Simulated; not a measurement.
# S2LiNb, PBEsol: a self-consistent calculation at fixed positions

Program: an electronic-structure code (development build), plane waves with its own PAW datasets. The cell is a known structure type with other elements put in, then strained and with its atoms displaced. It was generated, and needn't be a real material.

## Input

Lengths are in Å, energies in eV and positions fractional. Keys for the starting density, mixing and convergence are left out.

```yaml
crystal:
  lattice:
    - [3.441084, 0.070097, -0.025836]
    - [-1.659836, 3.0963, 0.069463]
    - [-0.046915, 0.11856, 6.25516]
  atoms:
    - { symbol: S, position: [0.347519, 0.66258, 0.241077] }
    - { symbol: S, position: [0.689467, 0.346626, 0.767835] }
    - { symbol: Li, position: [0.000515, 0.014806, 0.501337] }
    - { symbol: Nb, position: [0.988171, 0.005967, 0.003478] }
kpoints:
  mp_grid: { grid: [6, 6, 3], shift: [0.0, 0.0, 0.5] }
magnetization:
  spin_polarized: false
scf:
  occupations: { method: fermi_dirac }
  lower_state_search: "off"
hamiltonian:
  pseudopotentials: { kind: paw }
  xc: pbesol
basis:
  ecutwfc: 420
```

## Result

- Free energy: -6472.9826 eV per cell, -1618.2456 eV per atom (its zero depends on the PAW datasets)
- Energy extrapolated to zero smearing: -6472.9596 eV per cell
- Valence electrons: 28
- k-points at the start of the run: 56
- Spin: not polarised

Electrons near each atom are the smooth valence density's integral over a sphere (radii in Å: S 1.32, Li 1.40, Nb 1.40). The spheres may overlap, only waves up to 11 Å⁻¹ are summed, and the values aren't ionic charges.

| Atom | Electrons |
|---|---|
| S 1 | 5.48 |
| S 2 | 5.50 |
| Li 3 | 2.74 |
| Nb 4 | 11.42 |

Long-wave Fourier components of the smooth valence density, as the integral over the cell of the density times exp(-iG·r), in electrons:

| h k l | d, Å | Re | Im |
|---|---|---|---|
| 0 0 1 | 6.251 | 9.21 | -0.24 |
| 0 1 0 | 3.128 | 5.87 | -0.35 |
| 0 0 2 | 3.126 | 3.29 | -0.02 |
| 1 0 0 | 3.066 | 6.19 | 0.83 |
| 1 -1 0 | 2.964 | 6.01 | 1.14 |
| 0 1 1 | 2.840 | 8.33 | -0.41 |
| 1 0 1 | 2.757 | 0.29 | 0.96 |
| 0 1 -1 | 2.756 | 0.43 | 0.06 |
| 1 0 -1 | 2.748 | 8.01 | 0.26 |
| 1 -1 -1 | 2.711 | 0.26 | 0.89 |
| 1 -1 1 | 2.646 | 7.39 | 0.00 |
| 0 1 2 | 2.254 | 7.88 | -0.69 |
| 1 0 2 | 2.193 | 6.62 | -0.01 |
| 1 -1 -2 | 2.185 | 6.58 | 0.83 |

This state isn't known to be the ground state.
